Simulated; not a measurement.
# V4ScSe8, r2SCAN: a self-consistent calculation at fixed positions

Program: an electronic-structure code (development build), plane waves with its own PAW datasets. The cell is a known structure type with other elements put in, at an estimated volume. It was generated, and needn't be a real material.

## Input

Lengths are in Å, energies in eV and positions fractional. Keys for the starting density, mixing and convergence are left out.

```yaml
crystal:
  lattice:
    - [0.0, 5.119943, 5.119943]
    - [5.119943, 0.0, 5.119943]
    - [5.119943, 5.119943, 0.0]
  atoms:
    - { symbol: V, position: [0.606, 0.606, 0.606] }
    - { symbol: V, position: [0.182, 0.606, 0.606] }
    - { symbol: V, position: [0.606, 0.606, 0.182] }
    - { symbol: V, position: [0.606, 0.182, 0.606] }
    - { symbol: Sc, position: [0.0, 0.0, 0.0] }
    - { symbol: Se, position: [0.3707, 0.3707, 0.3707] }
    - { symbol: Se, position: [0.8879, 0.3707, 0.3707] }
    - { symbol: Se, position: [0.3707, 0.3707, 0.8879] }
    - { symbol: Se, position: [0.3707, 0.8879, 0.3707] }
    - { symbol: Se, position: [0.8642, 0.8642, 0.8642] }
    - { symbol: Se, position: [0.4074, 0.8642, 0.8642] }
    - { symbol: Se, position: [0.8642, 0.8642, 0.4074] }
    - { symbol: Se, position: [0.8642, 0.4074, 0.8642] }
kpoints:
  mp_grid: { grid: [3, 3, 3], shift: [0.0, 0.0, 0.0] }
magnetization:
  spin_polarized: false
scf:
  occupations: { method: fermi_dirac, width: 0.0169 }
  lower_state_search: "off"
hamiltonian:
  pseudopotentials: { kind: paw }
  xc: r2scan
basis:
  ecutwfc: 500
```

## Result

- Free energy: -57645.5588 eV per cell, -4434.2738 eV per atom (its zero depends on the PAW datasets)
- Energy extrapolated to zero smearing: -57645.5516 eV per cell
- Valence electrons: 191
- k-points at the start of the run: 4
- Spin: not polarised

Electrons near each atom are the smooth valence density's integral over a sphere (radii in Å: V 1.40, Sc 1.40, Se 1.40). The spheres may overlap, only waves up to 11 Å⁻¹ are summed, and the values aren't ionic charges.

| Atom | Electrons |
|---|---|
| V 1 | 12.21 |
| V 2 | 12.21 |
| V 3 | 12.21 |
| V 4 | 12.21 |
| Sc 5 | 9.98 |
| Se 6 | 15.17 |
| Se 7 | 15.17 |
| Se 8 | 15.17 |
| Se 9 | 15.17 |
| Se 10 | 15.20 |
| Se 11 | 15.20 |
| Se 12 | 15.20 |
| Se 13 | 15.20 |

Long-wave Fourier components of the smooth valence density, as its integral over the cell times exp(-iG·r), in electrons:

| h k l | d, Å | Re | Im |
|---|---|---|---|
| 0 0 1 | 5.912 | -15.2 | 13.3 |
| 0 1 0 | 5.912 | -15.2 | 13.3 |
| 1 0 0 | 5.912 | -15.2 | 13.3 |
| 1 1 1 | 5.912 | -15.2 | -13.3 |
| 0 1 1 | 5.120 | 8.58 | 0.00 |
| 1 0 1 | 5.120 | 8.58 | 0.00 |
| 1 1 0 | 5.120 | 8.58 | 0.00 |
| 0 1 -1 | 3.620 | 10.3 | 0.00 |
| 1 0 -1 | 3.620 | 10.3 | 0.00 |
| 1 1 2 | 3.620 | 10.3 | 0.00 |
| 1 -1 0 | 3.620 | 10.3 | 0.00 |
| 1 2 1 | 3.620 | 10.3 | 0.00 |
| 2 1 1 | 3.620 | 10.3 | 0.00 |
| 0 1 2 | 3.087 | 15.0 | 10.5 |

This state isn't known to be the ground state.
